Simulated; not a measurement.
# Zn3Pd2Ce, PBE: a self-consistent calculation at fixed positions

Program: an electronic-structure code (development build), plane waves with its own PAW datasets. The cell is a slab in vacuum. It was generated, and needn't be a real material.

## Input

Lengths are in Å, energies in eV and positions fractional. Keys for the starting density, mixing and convergence are left out.

```yaml
crystal:
  lattice:
    - [6.85623, 0.0, 0.0]
    - [2.154875, 4.9535, 0.0]
    - [0.0, 0.0, 12.408887]
  atoms:
    - { symbol: Zn, position: [0.220614, 0.659002, 0.134553] }
    - { symbol: Zn, position: [0.269368, 0.115396, 0.146089] }
    - { symbol: Zn, position: [0.984397, 0.477816, 0.010215] }
    - { symbol: Pd, position: [0.916435, 0.577435, 0.238748] }
    - { symbol: Pd, position: [0.542079, 0.755712, 0.067867] }
    - { symbol: Ce, position: [0.71638, 0.123082, 0.158309] }
kpoints:
  mp_grid: { grid: [3, 4, 1], shift: [0.0, 0.5, 0.0] }
magnetization:
  spin_polarized: false
scf:
  occupations: { method: fermi_dirac }
  lower_state_search: "off"
hamiltonian:
  pseudopotentials: { kind: paw }
  xc: pbe
basis:
  ecutwfc: 420
```

## Result

- Free energy: -30476.1176 eV per cell, -5079.3529 eV per atom (its zero depends on the PAW datasets)
- Energy extrapolated to zero smearing: -30475.9024 eV per cell
- Valence electrons: 84
- k-points at the start of the run: 6
- Spin: not polarised

Electrons near each atom are the smooth valence density's integral over a sphere (radii in Å: Zn 1.40, Pd 1.40, Ce 1.40). The spheres may overlap, only waves up to 11 Å⁻¹ are summed, and the values aren't ionic charges.

| Atom | Electrons |
|---|---|
| Zn 1 | 11.16 |
| Zn 2 | 11.30 |
| Zn 3 | 10.95 |
| Pd 4 | 17.12 |
| Pd 5 | 17.25 |
| Ce 6 | 9.25 |

Long-wave Fourier components of the smooth valence density, as its integral over the cell times exp(-iG·r), in electrons:

| h k l | d, Å | Re | Im |
|---|---|---|---|
| 0 0 1 | 12.409 | 49.8 | -52.8 |
| 1 0 0 | 6.287 | 7.98 | 0.82 |
| 0 0 2 | 6.204 | -2.51 | -45.6 |
| 1 0 1 | 5.608 | -2.35 | -10.3 |
| 1 0 -1 | 5.608 | -3.42 | 3.60 |
| 1 1 0 | 4.973 | -25.9 | -10.6 |
| 0 1 0 | 4.954 | -15.3 | 17.4 |
| 1 1 1 | 4.616 | -13.9 | 3.23 |
| 1 1 -1 | 4.616 | -11.0 | -25.8 |
| 0 1 1 | 4.601 | 3.27 | 18.4 |
| 0 1 -1 | 4.601 | -16.3 | 4.17 |
| 1 0 2 | 4.416 | -19.8 | 5.40 |
| 1 0 -2 | 4.416 | -2.72 | -11.3 |
| 0 0 3 | 4.136 | -13.6 | -12.0 |

This state isn't known to be the ground state.
